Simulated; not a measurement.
# Au4, PBE: a self-consistent calculation at fixed positions

Program: an electronic-structure code (development build), plane waves with its own PAW datasets. The cell is strained, with displaced atoms. It was generated, and needn't be a real material.

## Input

Lengths are in Å, energies in eV and positions fractional. Keys for the starting density, mixing and convergence are left out.

```yaml
crystal:
  lattice:
    - [-4.121036, -0.028329, -0.015258]
    - [0.015258, 0.025589, 4.091328]
    - [2.096477, 4.148393, 2.078882]
  atoms:
    - { symbol: Au, position: [0.010317, 0.980245, 0.01167] }
    - { symbol: Au, position: [0.490994, 0.524992, 0.996821] }
    - { symbol: Au, position: [0.757106, 0.754414, 0.511096] }
    - { symbol: Au, position: [0.240939, 0.261917, 0.500487] }
kpoints:
  mp_grid: { grid: [5, 5, 5], shift: [0.0, 0.5, 0.0] }
magnetization:
  spin_polarized: false
scf:
  occupations: { method: fermi_dirac }
  lower_state_search: "off"
hamiltonian:
  pseudopotentials: { kind: paw }
  xc: pbe
basis:
  ecutwfc: 420
```

## Result

- Free energy: -52597.2244 eV per cell, -13149.3061 eV per atom (its zero depends on the PAW datasets)
- Energy extrapolated to zero smearing: -52597.2078 eV per cell
- Valence electrons: 76
- k-points at the start of the run: 63
- Spin: not polarised

Electrons near each atom are the smooth valence density's integral over a sphere (radii in Å: Au 1.40). The spheres may overlap, only waves up to 11 Å⁻¹ are summed, and the values aren't ionic charges.

| Atom | Electrons |
|---|---|
| Au 1 | 17.86 |
| Au 2 | 17.86 |
| Au 3 | 17.85 |
| Au 4 | 17.85 |

Long-wave Fourier components of the smooth valence density, as its integral over the cell times exp(-iG·r), in electrons:

| h k l | d, Å | Re | Im |
|---|---|---|---|
| 0 0 1 | 4.121 | -0.01 | 0.28 |
| 1 0 -1 | 3.706 | -0.47 | -0.41 |
| 0 1 1 | 3.683 | -0.15 | 2.58 |
| 1 0 0 | 3.666 | 1.37 | -1.64 |
| 0 1 0 | 3.647 | -0.58 | 3.83 |
| 1 -1 -1 | 2.914 | -0.17 | -1.26 |
| 1 1 0 | 2.893 | -0.05 | 0.56 |
| 1 -1 -2 | 2.400 | 36.6 | 3.60 |
| 1 1 -1 | 2.369 | 36.1 | -0.05 |
| 1 1 1 | 2.367 | 36.1 | -2.33 |
| 1 -1 0 | 2.359 | 35.6 | 1.25 |
| 1 0 -2 | 2.300 | -0.30 | 0.55 |
| 0 1 2 | 2.294 | 0.81 | 0.74 |
| 1 0 1 | 2.272 | -1.51 | -1.81 |

This state isn't known to be the ground state.
